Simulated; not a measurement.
# S4GaInCd, r2SCAN: a self-consistent calculation at fixed positions

Program: an electronic-structure code (development build), plane waves with its own PAW datasets. The cell is a slab in vacuum. It was generated, and needn't be a real material.

## Input

Lengths are in Å, energies in eV and positions fractional. Keys for the starting density, mixing and convergence are left out.

```yaml
crystal:
  lattice:
    - [13.12634, 0.0, 0.0]
    - [-0.107133, -3.95754, 0.0]
    - [0.0, 0.0, 12.64839]
  atoms:
    - { symbol: S, position: [0.351427, 0.905411, 0.043075] }
    - { symbol: S, position: [0.085419, 0.36941, 0.137493] }
    - { symbol: Ga, position: [0.262215, 0.441064, 0.147338] }
    - { symbol: In, position: [0.787321, 0.435447, 0.129573] }
    - { symbol: Cd, position: [0.510209, 0.928568, 0.0399] }
    - { symbol: S, position: [0.915194, 0.932116, 0.230214] }
    - { symbol: S, position: [0.610766, 0.396653, 0.132292] }
kpoints:
  mp_grid: { grid: [2, 5, 1], shift: [0.0, 0.5, 0.0] }
magnetization:
  spin_polarized: false
scf:
  occupations: { method: fermi_dirac }
  lower_state_search: "off"
hamiltonian:
  pseudopotentials: { kind: paw }
  xc: r2scan
basis:
  ecutwfc: 500
```

## Result

- Free energy: -21290.9554 eV per cell, -3041.5651 eV per atom (its zero depends on the PAW datasets)
- Energy extrapolated to zero smearing: -21290.8716 eV per cell
- Valence electrons: 70
- k-points at the start of the run: 6
- Spin: not polarised

Electrons near each atom are the smooth valence density's integral over a sphere (radii in Å: S 1.32, Ga 1.40, In 1.40, Cd 1.40). The spheres may overlap, only waves up to 11 Å⁻¹ are summed, and the values aren't ionic charges.

| Atom | Electrons |
|---|---|
| S 1 | 5.49 |
| S 2 | 4.99 |
| Ga 3 | 11.66 |
| In 4 | 11.30 |
| Cd 5 | 18.95 |
| S 6 | 4.91 |
| S 7 | 5.33 |

Long-wave Fourier components of the smooth valence density, as its integral over the cell times exp(-iG·r), in electrons:

| h k l | d, Å | Re | Im |
|---|---|---|---|
| 1 0 0 | 13.121 | -15.2 | -0.27 |
| 0 0 1 | 12.648 | 48.7 | -39.9 |
| 1 0 1 | 9.106 | -18.1 | -2.70 |
| 1 0 -1 | 9.106 | -20.4 | -0.79 |
| 2 0 0 | 6.561 | 0.77 | 4.21 |
| 0 0 2 | 6.324 | 10.1 | -44.8 |
| 2 0 1 | 5.824 | 7.50 | 8.37 |
| 2 0 -1 | 5.824 | 1.64 | -6.09 |
| 1 0 2 | 5.697 | -22.7 | 4.69 |
| 1 0 -2 | 5.697 | -21.4 | -9.10 |
| 2 0 2 | 4.553 | 14.5 | 6.69 |
| 2 0 -2 | 4.553 | 14.2 | -10.1 |
| 3 0 0 | 4.374 | -14.1 | 8.07 |
| 0 0 3 | 4.216 | -10.6 | -24.6 |

This state isn't known to be the ground state.
